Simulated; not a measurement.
# Ni6Ti6, PBE: a self-consistent calculation at fixed positions

Program: an electronic-structure code (development build), plane waves with its own PAW datasets. The cell is a slab in vacuum. It was generated, and needn't be a real material.

## Input

Lengths are in Å, energies in eV and positions fractional. Keys for the starting density, mixing and convergence are left out.

```yaml
crystal:
  lattice:
    - [4.690813, 0.0, 0.0]
    - [-0.346622, -2.845261, 0.0]
    - [0.0, 0.0, 21.436364]
  atoms:
    - { symbol: Ni, position: [0.203846, 0.088929, 0.155365] }
    - { symbol: Ni, position: [0.243064, 0.143885, 0.344877] }
    - { symbol: Ni, position: [0.256432, 0.182595, 0.550615] }
    - { symbol: Ni, position: [0.820435, 0.93171, 0.051356] }
    - { symbol: Ni, position: [0.82469, 0.009594, 0.249656] }
    - { symbol: Ni, position: [0.859064, 0.053697, 0.457824] }
    - { symbol: Ti, position: [0.285538, 0.586918, 0.044529] }
    - { symbol: Ti, position: [0.29833, 0.61788, 0.249172] }
    - { symbol: Ti, position: [0.314547, 0.619992, 0.448385] }
    - { symbol: Ti, position: [0.725657, 0.53127, 0.148324] }
    - { symbol: Ti, position: [0.779962, 0.511641, 0.353017] }
    - { symbol: Ti, position: [0.76781, 0.606717, 0.548524] }
kpoints:
  mp_grid: { grid: [4, 6, 1], shift: [0.0, 0.0, 0.0] }
magnetization:
  spin_polarized: false
scf:
  occupations: { method: fermi_dirac }
  lower_state_search: "off"
hamiltonian:
  pseudopotentials: { kind: paw }
  xc: pbe
basis:
  ecutwfc: 420
```

## Result

- Free energy: -50037.0001 eV per cell, -4169.7500 eV per atom (its zero depends on the PAW datasets)
- Energy extrapolated to zero smearing: -50036.7410 eV per cell
- Valence electrons: 180
- k-points at the start of the run: 14
- Spin: not polarised

Electrons near each atom are the smooth valence density's integral over a sphere (radii in Å: Ni 1.38, Ti 1.40). The spheres may overlap, only waves up to 11 Å⁻¹ are summed, and the values aren't ionic charges.

| Atom | Electrons |
|---|---|
| Ni 1 | 17.72 |
| Ni 2 | 17.78 |
| Ni 3 | 17.50 |
| Ni 4 | 17.56 |
| Ni 5 | 17.72 |
| Ni 6 | 17.83 |
| Ti 7 | 10.74 |
| Ti 8 | 11.08 |
| Ti 9 | 10.96 |
| Ti 10 | 10.97 |
| Ti 11 | 10.94 |
| Ti 12 | 10.91 |

Long-wave Fourier components of the smooth valence density, as its integral over the cell times exp(-iG·r), in electrons:

| h k l | d, Å | Re | Im |
|---|---|---|---|
| 0 0 1 | 21.436 | -28.5 | -86.6 |
| 0 0 2 | 10.718 | 23.0 | -17.9 |
| 0 0 3 | 7.146 | -18.1 | -7.78 |
| 0 0 4 | 5.359 | 13.7 | -25.1 |
| 1 0 0 | 4.656 | 21.4 | -5.03 |
| 1 0 1 | 4.550 | -2.87 | -4.08 |
| 1 0 -1 | 4.550 | -0.81 | 19.6 |
| 0 0 5 | 4.287 | -1.95 | 0.11 |
| 1 0 2 | 4.271 | 2.41 | 2.70 |
| 1 0 -2 | 4.271 | 4.22 | 4.34 |
| 1 0 3 | 3.901 | 3.24 | -3.39 |
| 1 0 -3 | 3.901 | -10.1 | 5.81 |
| 0 0 6 | 3.573 | -0.21 | -22.4 |
| 1 0 4 | 3.515 | 1.11 | 16.0 |

This state isn't known to be the ground state.
